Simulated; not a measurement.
# Pd2Sc2O4, PBE: a self-consistent calculation at fixed positions

Program: an electronic-structure code (development build), plane waves with its own PAW datasets. The cell is a known structure type with other elements put in, then strained and with its atoms displaced. It was generated, and needn't be a real material.

## Input

Lengths are in Å, energies in eV and positions fractional. Keys for the starting density, mixing and convergence are left out.

```yaml
crystal:
  lattice:
    - [1.651714, 2.798467, 0.011774]
    - [-1.59111, 2.763477, -0.049889]
    - [0.218526, -0.077987, 11.60065]
  atoms:
    - { symbol: Pd, position: [0.322122, 0.329989, 0.253812] }
    - { symbol: Pd, position: [0.645005, 0.676715, 0.754499] }
    - { symbol: Sc, position: [0.995315, 0.006839, 0.997631] }
    - { symbol: Sc, position: [0.023784, 0.977357, 0.494879] }
    - { symbol: O, position: [0.340179, 0.328712, 0.091816] }
    - { symbol: O, position: [0.701198, 0.636644, 0.590328] }
    - { symbol: O, position: [0.330588, 0.322104, 0.411406] }
    - { symbol: O, position: [0.662636, 0.699249, 0.91388] }
kpoints:
  mp_grid: { grid: [6, 6, 2], shift: [0.0, 0.5, 0.5] }
magnetization:
  spin_polarized: false
scf:
  occupations: { method: methfessel_paxton, width: 0.0103 }
  lower_state_search: "off"
hamiltonian:
  pseudopotentials: { kind: paw }
  xc: pbe
basis:
  ecutwfc: 420
```

## Result

- Free energy: -20493.7582 eV per cell, -2561.7198 eV per atom (its zero depends on the PAW datasets)
- Energy extrapolated to zero smearing: -20493.7582 eV per cell
- Valence electrons: 82
- k-points at the start of the run: 36
- Spin: not polarised

Electrons near each atom are the smooth valence density's integral over a sphere (radii in Å: Pd 1.40, Sc 1.40, O 0.95). The spheres may overlap, only waves up to 11 Å⁻¹ are summed, and the values aren't ionic charges.

| Atom | Electrons |
|---|---|
| Pd 1 | 17.71 |
| Pd 2 | 17.61 |
| Sc 3 | 10.04 |
| Sc 4 | 10.05 |
| O 5 | 5.79 |
| O 6 | 5.77 |
| O 7 | 5.86 |
| O 8 | 5.84 |

Long-wave Fourier components of the smooth valence density, as its integral over the cell times exp(-iG·r), in electrons:

| h k l | d, Å | Re | Im |
|---|---|---|---|
| 0 0 1 | 11.594 | 0.10 | -0.30 |
| 0 0 2 | 5.797 | -3.68 | 2.23 |
| 0 0 3 | 3.865 | -0.05 | -0.33 |
| 0 0 4 | 2.898 | 24.0 | -0.75 |
| 1 0 0 | 2.827 | -7.64 | -1.54 |
| 1 1 0 | 2.780 | -8.74 | -0.69 |
| 0 1 0 | 2.773 | -6.34 | 0.48 |
| 1 0 1 | 2.763 | -27.2 | -0.11 |
| 1 0 -1 | 2.730 | 24.9 | 2.83 |
| 0 1 -1 | 2.722 | 27.7 | 0.08 |
| 1 1 -1 | 2.712 | -25.7 | -1.32 |
| 1 1 1 | 2.695 | 25.2 | 1.10 |
| 0 1 1 | 2.673 | -25.0 | 0.50 |
| 1 0 2 | 2.567 | 18.7 | 0.17 |

This state isn't known to be the ground state.
